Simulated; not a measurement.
# Eu2Os3B5, r2SCAN: a self-consistent calculation at fixed positions

Program: an electronic-structure code (development build), plane waves with its own PAW datasets. The cell is strained, with displaced atoms. It was generated, and needn't be a real material.

## Input

Lengths are in Å, energies in eV and positions fractional. Keys for the starting density, mixing and convergence are left out.

```yaml
crystal:
  lattice:
    - [-0.001186, 4.006583, -0.03673]
    - [0.665871, -2.051408, 5.295467]
    - [6.593433, -2.005223, 0.045865]
  atoms:
    - { symbol: Eu, position: [0.009696, 0.431617, 0.201993] }
    - { symbol: Eu, position: [0.421235, 0.580709, 0.773349] }
    - { symbol: Os, position: [0.887646, 0.890403, 0.396667] }
    - { symbol: Os, position: [0.517364, 0.139167, 0.5994] }
    - { symbol: B, position: [0.43531, 0.043458, 0.885357] }
    - { symbol: B, position: [0.577662, 0.913379, 0.13406] }
    - { symbol: Os, position: [0.96695, 0.998833, 0.987723] }
    - { symbol: B, position: [0.71312, 0.500807, 0.491785] }
    - { symbol: B, position: [0.383409, 0.028826, 0.335196] }
    - { symbol: B, position: [0.076282, 0.998652, 0.699316] }
kpoints:
  mp_grid: { grid: [5, 4, 3], shift: [0.0, 0.0, 0.5] }
magnetization:
  spin_polarized: false
scf:
  occupations: { method: gaussian, width: 0.0289 }
hamiltonian:
  pseudopotentials: { kind: paw }
  xc: r2scan
basis:
  ecutwfc: 500
```

## Result

- Free energy: -52522.4370 eV per cell, -5252.2437 eV per atom (its zero depends on the PAW datasets)
- Energy extrapolated to zero smearing: -52522.4344 eV per cell
- Valence electrons: 97
- k-points at the start of the run: 31
- Spin: not polarised

Electrons near each atom are the smooth valence density's integral over a sphere (radii in Å: Eu 1.40, Os 1.40, B 1.15). The spheres may overlap, only waves up to 11 Å⁻¹ are summed, and the values aren't ionic charges.

| Atom | Electrons |
|---|---|
| Eu 1 | 14.77 |
| Eu 2 | 14.79 |
| Os 3 | 15.67 |
| Os 4 | 15.80 |
| B 5 | 3.73 |
| B 6 | 3.64 |
| Os 7 | 15.42 |
| B 8 | 3.06 |
| B 9 | 3.36 |
| B 10 | 3.64 |

Long-wave Fourier components of the smooth valence density, as its integral over the cell times exp(-iG·r), in electrons:

| h k l | d, Å | Re | Im |
|---|---|---|---|
| 0 0 1 | 6.538 | -3.20 | 1.20 |
| 0 1 0 | 5.274 | 14.1 | -0.50 |
| 0 1 1 | 4.391 | -3.43 | 1.51 |
| 0 1 -1 | 3.868 | -3.16 | 1.01 |
| 1 -1 -1 | 3.664 | 2.78 | 6.69 |
| 1 0 0 | 3.626 | 6.07 | 4.32 |
| 1 -1 0 | 3.578 | 8.43 | 5.93 |
| 1 0 -1 | 3.537 | 3.93 | 21.7 |
| 0 0 2 | 3.269 | -3.24 | -0.58 |
| 0 1 2 | 2.955 | 10.2 | 3.73 |
| 1 -1 -2 | 2.915 | 14.0 | -32.2 |
| 1 0 1 | 2.899 | 18.1 | -28.4 |
| 1 -1 1 | 2.790 | 4.42 | 16.7 |
| 1 0 -2 | 2.767 | 8.98 | 3.48 |

This state isn't known to be the ground state.
